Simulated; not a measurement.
# Zn2S8P2, r2SCAN: a self-consistent calculation at fixed positions

Program: an electronic-structure code (development build), plane waves with its own PAW datasets. The cell is a known structure type with other elements put in, at an estimated volume. It was generated, and needn't be a real material.

## Input

Lengths are in Å, energies in eV and positions fractional. Keys for the starting density, mixing and convergence are left out.

```yaml
crystal:
  lattice:
    - [5.671685, 0.0, 0.0]
    - [0.0, 5.732345, 0.0]
    - [0.0, 0.0, 9.14951]
  atoms:
    - { symbol: Zn, position: [0.5, 0.0, 0.5] }
    - { symbol: S, position: [0.2, 0.26, 0.125] }
    - { symbol: S, position: [0.8, 0.74, 0.125] }
    - { symbol: S, position: [0.2, 0.74, 0.875] }
    - { symbol: S, position: [0.8, 0.26, 0.875] }
    - { symbol: Zn, position: [0.0, 0.0, 0.0] }
    - { symbol: S, position: [0.74, 0.8, 0.63] }
    - { symbol: S, position: [0.26, 0.2, 0.63] }
    - { symbol: S, position: [0.74, 0.2, 0.37] }
    - { symbol: S, position: [0.26, 0.8, 0.37] }
    - { symbol: P, position: [0.0, 0.5, 0.0] }
    - { symbol: P, position: [0.0, 0.0, 0.5] }
kpoints:
  mp_grid: { grid: [3, 3, 2], shift: [0.0, 0.0, 0.5] }
magnetization:
  spin_polarized: false
scf:
  occupations: { method: fermi_dirac, width: 0.1359 }
  lower_state_search: "off"
hamiltonian:
  pseudopotentials: { kind: paw }
  xc: r2scan
basis:
  ecutwfc: 500
```

## Result

- Free energy: -15417.3789 eV per cell, -1284.7816 eV per atom (its zero depends on the PAW datasets)
- Energy extrapolated to zero smearing: -15417.1114 eV per cell
- Valence electrons: 82
- k-points at the start of the run: 4
- Spin: not polarised

Electrons near each atom are the smooth valence density's integral over a sphere (radii in Å: Zn 1.40, S 1.32, P 1.39). The spheres may overlap, only waves up to 11 Å⁻¹ are summed, and the values aren't ionic charges.

| Atom | Electrons |
|---|---|
| Zn 1 | 12.28 |
| S 2 | 5.38 |
| S 3 | 5.38 |
| S 4 | 5.38 |
| S 5 | 5.38 |
| Zn 6 | 12.00 |
| S 7 | 5.33 |
| S 8 | 5.33 |
| S 9 | 5.33 |
| S 10 | 5.33 |
| P 11 | 5.19 |
| P 12 | 4.75 |

Long-wave Fourier components of the smooth valence density, as its integral over the cell times exp(-iG·r), in electrons:

| h k l | d, Å | Re | Im |
|---|---|---|---|
| 0 0 1 | 9.149 | 0.50 | 0.00 |
| 0 1 0 | 5.732 | 25.8 | 0.00 |
| 1 0 0 | 5.672 | 11.9 | 0.00 |
| 0 1 1 | 4.858 | -10.7 | 0.00 |
| 0 1 -1 | 4.858 | -10.7 | 0.00 |
| 1 0 1 | 4.821 | 24.8 | 0.00 |
| 1 0 -1 | 4.821 | 24.8 | 0.00 |
| 0 0 2 | 4.575 | 25.2 | 0.00 |
| 1 1 0 | 4.032 | -0.63 | 0.00 |
| 1 -1 0 | 4.032 | -0.63 | 0.00 |
| 1 1 1 | 3.689 | 14.0 | -0.27 |
| 1 1 -1 | 3.689 | 14.0 | 0.27 |
| 1 -1 1 | 3.689 | 14.0 | 0.27 |
| 1 -1 -1 | 3.689 | 14.0 | -0.27 |

This state isn't known to be the ground state.
